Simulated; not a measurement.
# Cl2O8Cu4As2, a composed functional: a self-consistent calculation at fixed positions

Program: an electronic-structure code (development build), plane waves with its own PAW datasets. The cell is strained, with displaced atoms. It was generated, and needn't be a real material.

## Input

Lengths are in Å, energies in eV and positions fractional. Keys for the starting density, mixing and convergence are left out.

```yaml
crystal:
  lattice:
    - [6.920487, -0.11383, -0.104219]
    - [-0.109063, 6.665589, 0.106565]
    - [-0.171633, 0.081297, 5.096757]
  atoms:
    - { symbol: Cl, position: [0.238879, 0.25289, 0.820486] }
    - { symbol: Cl, position: [0.758165, 0.751629, 0.161591] }
    - { symbol: O, position: [0.194508, 0.541998, 0.327629] }
    - { symbol: O, position: [0.800379, 0.036817, 0.71913] }
    - { symbol: O, position: [0.795088, 0.451644, 0.71169] }
    - { symbol: O, position: [0.19445, 0.950939, 0.292503] }
    - { symbol: Cu, position: [0.002259, 0.992933, 0.001257] }
    - { symbol: Cu, position: [0.993626, 0.496042, 0.977887] }
    - { symbol: O, position: [0.434218, 0.759147, 0.692097] }
    - { symbol: O, position: [0.551755, 0.247661, 0.329973] }
    - { symbol: O, position: [0.064242, 0.738656, 0.764314] }
    - { symbol: O, position: [0.960051, 0.274161, 0.209944] }
    - { symbol: Cu, position: [0.272022, 0.241908, 0.345565] }
    - { symbol: Cu, position: [0.748394, 0.754012, 0.655479] }
    - { symbol: As, position: [0.253007, 0.76822, 0.47834] }
    - { symbol: As, position: [0.744887, 0.243427, 0.490789] }
kpoints:
  mp_grid: { grid: [3, 3, 4], shift: [0.5, 0.0, 0.5] }
magnetization:
  spin_polarized: false
scf:
  occupations: { method: fermi_dirac, width: 0.1356 }
  lower_state_search: "off"
hamiltonian:
  pseudopotentials: { kind: paw }
  xc: { exchange: r2scan, correlation: pbesol }
basis:
  ecutwfc: 500
```

## Result

- Free energy: -43007.6408 eV per cell, -2687.9775 eV per atom (its zero depends on the PAW datasets)
- Energy extrapolated to zero smearing: -43007.3180 eV per cell
- Valence electrons: 168
- k-points at the start of the run: 18
- Spin: not polarised

Electrons near each atom are the smooth valence density's integral over a sphere (radii in Å: Cl 1.28, O 0.95, Cu 1.40, As 1.40). The spheres may overlap, only waves up to 11 Å⁻¹ are summed, and the values aren't ionic charges.

| Atom | Electrons |
|---|---|
| Cl 1 | 6.27 |
| Cl 2 | 6.27 |
| O 3 | 5.73 |
| O 4 | 5.72 |
| O 5 | 5.71 |
| O 6 | 5.99 |
| Cu 7 | 18.56 |
| Cu 8 | 18.87 |
| O 9 | 5.80 |
| O 10 | 5.97 |
| O 11 | 5.63 |
| O 12 | 5.59 |
| Cu 13 | 18.54 |
| Cu 14 | 18.44 |
| As 15 | 16.65 |
| As 16 | 15.85 |

Long-wave Fourier components of the smooth valence density, as its integral over the cell times exp(-iG·r), in electrons:

| h k l | d, Å | Re | Im |
|---|---|---|---|
| 1 0 0 | 6.910 | 40.3 | -0.54 |
| 0 1 0 | 6.660 | 2.47 | 0.57 |
| 0 0 1 | 5.092 | -13.7 | 1.32 |
| 1 -1 0 | 4.873 | 5.30 | -4.76 |
| 1 1 0 | 4.722 | -8.22 | 0.64 |
| 1 0 -1 | 4.196 | 69.1 | -1.03 |
| 0 1 1 | 4.107 | -32.6 | -2.17 |
| 1 0 1 | 4.008 | 6.85 | 5.68 |
| 0 1 -1 | 3.986 | 29.8 | 2.97 |
| 1 -1 -1 | 3.624 | 16.2 | 2.67 |
| 1 1 -1 | 3.481 | -11.4 | 0.09 |
| 2 0 0 | 3.455 | -29.5 | 2.95 |
| 1 1 1 | 3.444 | -7.79 | -6.13 |
| 1 -1 1 | 3.425 | 5.73 | 1.29 |

This state isn't known to be the ground state.
